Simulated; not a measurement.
# VZn3, a composed functional: a self-consistent calculation at fixed positions

Program: an electronic-structure code (development build), plane waves with its own PAW datasets. The cell is strained, with displaced atoms. It was generated, and needn't be a real material.

## Input

Lengths are in Å, energies in eV and positions fractional. Keys for the starting density, mixing and convergence are left out.

```yaml
crystal:
  lattice:
    - [3.870229, -0.007866, 0.025783]
    - [-0.007866, 3.747369, -0.070054]
    - [0.025783, -0.070054, 3.886387]
  atoms:
    - { symbol: V, position: [0.990138, 0.998071, 0.999175] }
    - { symbol: Zn, position: [0.021434, 0.498382, 0.477999] }
    - { symbol: Zn, position: [0.527004, 0.008861, 0.500228] }
    - { symbol: Zn, position: [0.499037, 0.494992, 0.005972] }
kpoints:
  mp_grid: { grid: [5, 5, 5], shift: [0.5, 0.0, 0.0] }
magnetization:
  spin_polarized: false
scf:
  occupations: { method: fermi_dirac, width: 0.0492 }
  lower_state_search: "off"
hamiltonian:
  pseudopotentials: { kind: paw }
  xc: { exchange: rpbe, correlation: lyp }
basis:
  ecutwfc: 420
```

## Result

- Free energy: -12891.2142 eV per cell, -3222.8036 eV per atom (its zero depends on the PAW datasets)
- Energy extrapolated to zero smearing: -12891.2081 eV per cell
- Valence electrons: 49
- k-points at the start of the run: 63
- Spin: not polarised

Electrons near each atom are the smooth valence density's integral over a sphere (radii in Å: V 1.40, Zn 1.40). The spheres may overlap, only waves up to 11 Å⁻¹ are summed, and the values aren't ionic charges.

| Atom | Electrons |
|---|---|
| V 1 | 12.15 |
| Zn 2 | 11.58 |
| Zn 3 | 11.57 |
| Zn 4 | 11.56 |

Long-wave Fourier components of the smooth valence density, as the integral over the cell of the density times exp(-iG·r), in electrons:

| h k l | d, Å | Re | Im |
|---|---|---|---|
| 0 0 1 | 3.884 | 0.37 | -1.62 |
| 1 0 0 | 3.870 | 0.31 | 0.89 |
| 0 1 0 | 3.745 | 0.21 | -0.80 |
| 1 0 1 | 2.760 | -0.40 | -0.63 |
| 0 1 -1 | 2.747 | -0.31 | -1.09 |
| 1 0 -1 | 2.724 | -0.12 | 0.92 |
| 1 -1 0 | 2.696 | -0.20 | 2.25 |
| 1 1 0 | 2.686 | -0.09 | 3.63 |
| 0 1 1 | 2.648 | -0.44 | 1.78 |
| 1 -1 1 | 2.253 | 27.4 | -0.94 |
| 1 1 -1 | 2.227 | 26.7 | -2.38 |
| 1 1 1 | 2.192 | 26.6 | -0.95 |
| 1 -1 -1 | 2.179 | 26.3 | -2.30 |
| 0 0 2 | 1.942 | 23.8 | 1.26 |

This state isn't known to be the ground state.
